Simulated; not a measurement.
# Be2B4H4, r2SCAN: a self-consistent calculation at fixed positions

Program: an electronic-structure code (development build), plane waves with its own PAW datasets. The cell is a known structure type with other elements put in, then strained and with its atoms displaced. It was generated, and needn't be a real material.

## Input

Lengths are in Å, energies in eV and positions fractional. Keys for the starting density, mixing and convergence are left out.

```yaml
crystal:
  lattice:
    - [4.929504, 0.016786, -0.102719]
    - [0.016786, 4.894791, 1.7e-05]
    - [-0.0561, 9.0e-06, 2.540716]
  atoms:
    - { symbol: Be, position: [0.983612, 0.982922, 0.000725] }
    - { symbol: Be, position: [0.514638, 0.474434, 0.965554] }
    - { symbol: B, position: [0.387356, 0.869248, 0.968931] }
    - { symbol: B, position: [0.088932, 0.383946, 0.0033] }
    - { symbol: B, position: [0.617157, 0.081688, 0.014438] }
    - { symbol: B, position: [0.889502, 0.626377, 0.952861] }
    - { symbol: H, position: [0.179676, 0.684569, 0.534668] }
    - { symbol: H, position: [0.308676, 0.207428, 0.511002] }
    - { symbol: H, position: [0.803229, 0.33765, 0.442553] }
    - { symbol: H, position: [0.686215, 0.817346, 0.603704] }
kpoints:
  mp_grid: { grid: [4, 4, 7], shift: [0.0, 0.0, 0.5] }
magnetization:
  spin_polarized: false
scf:
  occupations: { method: gaussian, width: 0.0112 }
  lower_state_search: "off"
hamiltonian:
  pseudopotentials: { kind: paw }
  xc: r2scan
basis:
  ecutwfc: 500
```

## Result

- Free energy: -863.1240 eV per cell, -86.3124 eV per atom (its zero depends on the PAW datasets)
- Energy extrapolated to zero smearing: -863.1239 eV per cell
- Valence electrons: 20
- k-points at the start of the run: 58
- Spin: not polarised

Electrons near each atom are the smooth valence density's integral over a sphere (radii in Å: Be 1.31, B 1.15, H 0.66). The spheres may overlap, only waves up to 11 Å⁻¹ are summed, and the values aren't ionic charges.

| Atom | Electrons |
|---|---|
| Be 1 | 2.54 |
| Be 2 | 2.26 |
| B 3 | 2.97 |
| B 4 | 2.94 |
| B 5 | 3.07 |
| B 6 | 3.16 |
| H 7 | 0.55 |
| H 8 | 0.53 |
| H 9 | 0.54 |
| H 10 | 0.59 |

Long-wave Fourier components of the smooth valence density, as its integral over the cell times exp(-iG·r), in electrons:

| h k l | d, Å | Re | Im |
|---|---|---|---|
| 1 0 0 | 4.926 | 0.28 | 0.59 |
| 0 1 0 | 4.895 | 0.07 | 0.60 |
| 1 1 0 | 3.484 | -2.83 | 0.12 |
| 1 -1 0 | 3.460 | -2.67 | 0.19 |
| 0 0 1 | 2.539 | 3.04 | 0.74 |
| 2 0 0 | 2.463 | 0.02 | 0.04 |
| 0 2 0 | 2.447 | -0.28 | 0.41 |
| 1 0 -1 | 2.297 | 0.15 | 0.37 |
| 0 1 1 | 2.254 | -0.45 | 0.28 |
| 0 1 -1 | 2.254 | 1.05 | 0.28 |
| 1 0 1 | 2.218 | 0.12 | 0.22 |
| 2 1 0 | 2.206 | -0.63 | -0.09 |
| 1 2 0 | 2.198 | 0.20 | 0.31 |
| 2 -1 0 | 2.194 | 0.42 | -0.22 |

This state isn't known to be the ground state.
